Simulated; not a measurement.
# Tl2Si2Se4, r2SCAN: a self-consistent calculation at fixed positions

Program: an electronic-structure code (development build), plane waves with its own PAW datasets. The cell is a known structure type with other elements put in, at an estimated volume. It was generated, and needn't be a real material.

## Input

Lengths are in Å, energies in eV and positions fractional. Keys for the starting density, mixing and convergence are left out.

```yaml
crystal:
  lattice:
    - [0.0, 0.0, 6.328479]
    - [3.970956, -3.970956, 3.16424]
    - [3.970956, 3.970956, -3.16424]
  atoms:
    - { symbol: Tl, position: [0.25, 0.0, 0.0] }
    - { symbol: Tl, position: [0.75, 0.0, 0.0] }
    - { symbol: Si, position: [0.75, 0.5, 0.5] }
    - { symbol: Si, position: [0.25, 0.5, 0.5] }
    - { symbol: Se, position: [0.657, 0.5, 0.814] }
    - { symbol: Se, position: [0.157, 0.186, 0.5] }
    - { symbol: Se, position: [0.343, 0.5, 0.186] }
    - { symbol: Se, position: [0.843, 0.814, 0.5] }
kpoints:
  mp_grid: { grid: [4, 3, 3], shift: [0.5, 0.5, 0.5] }
magnetization:
  spin_polarized: false
scf:
  occupations: { method: gaussian, width: 0.0209 }
  lower_state_search: "off"
hamiltonian:
  pseudopotentials: { kind: paw }
  xc: r2scan
basis:
  ecutwfc: 500
```

## Result

- Free energy: -46109.8670 eV per cell, -5763.7334 eV per atom (its zero depends on the PAW datasets)
- Energy extrapolated to zero smearing: -46109.8667 eV per cell
- Valence electrons: 98
- k-points at the start of the run: 12
- Spin: not polarised

Electrons near each atom are the smooth valence density's integral over a sphere (radii in Å: Tl 1.40, Si 1.40, Se 1.40). The spheres may overlap, only waves up to 11 Å⁻¹ are summed, and the values aren't ionic charges.

| Atom | Electrons |
|---|---|
| Tl 1 | 11.20 |
| Tl 2 | 11.20 |
| Si 3 | 3.45 |
| Si 4 | 3.45 |
| Se 5 | 15.12 |
| Se 6 | 15.12 |
| Se 7 | 15.12 |
| Se 8 | 15.12 |

Long-wave Fourier components of the smooth valence density, as its integral over the cell times exp(-iG·r), in electrons:

| h k l | d, Å | Re | Im |
|---|---|---|---|
| 0 0 1 | 5.616 | -1.37 | 0.00 |
| 0 1 0 | 5.616 | -1.37 | 0.00 |
| 0 1 1 | 3.971 | 1.56 | 0.00 |
| 0 1 -1 | 3.971 | 1.56 | 0.00 |
| 2 1 -1 | 3.164 | 28.5 | 0.00 |
| 1 0 -2 | 3.097 | 34.1 | 0.00 |
| 1 0 1 | 3.097 | -34.1 | 0.00 |
| 1 1 1 | 3.097 | 34.1 | 0.00 |
| 1 1 -2 | 3.097 | -34.1 | 0.00 |
| 1 2 0 | 3.097 | -34.1 | 0.00 |
| 1 2 -1 | 3.097 | 34.1 | 0.00 |
| 1 -1 0 | 3.097 | 34.1 | 0.00 |
| 1 -1 -1 | 3.097 | -34.1 | 0.00 |
| 0 0 2 | 2.808 | 20.7 | 0.00 |

This state isn't known to be the ground state.
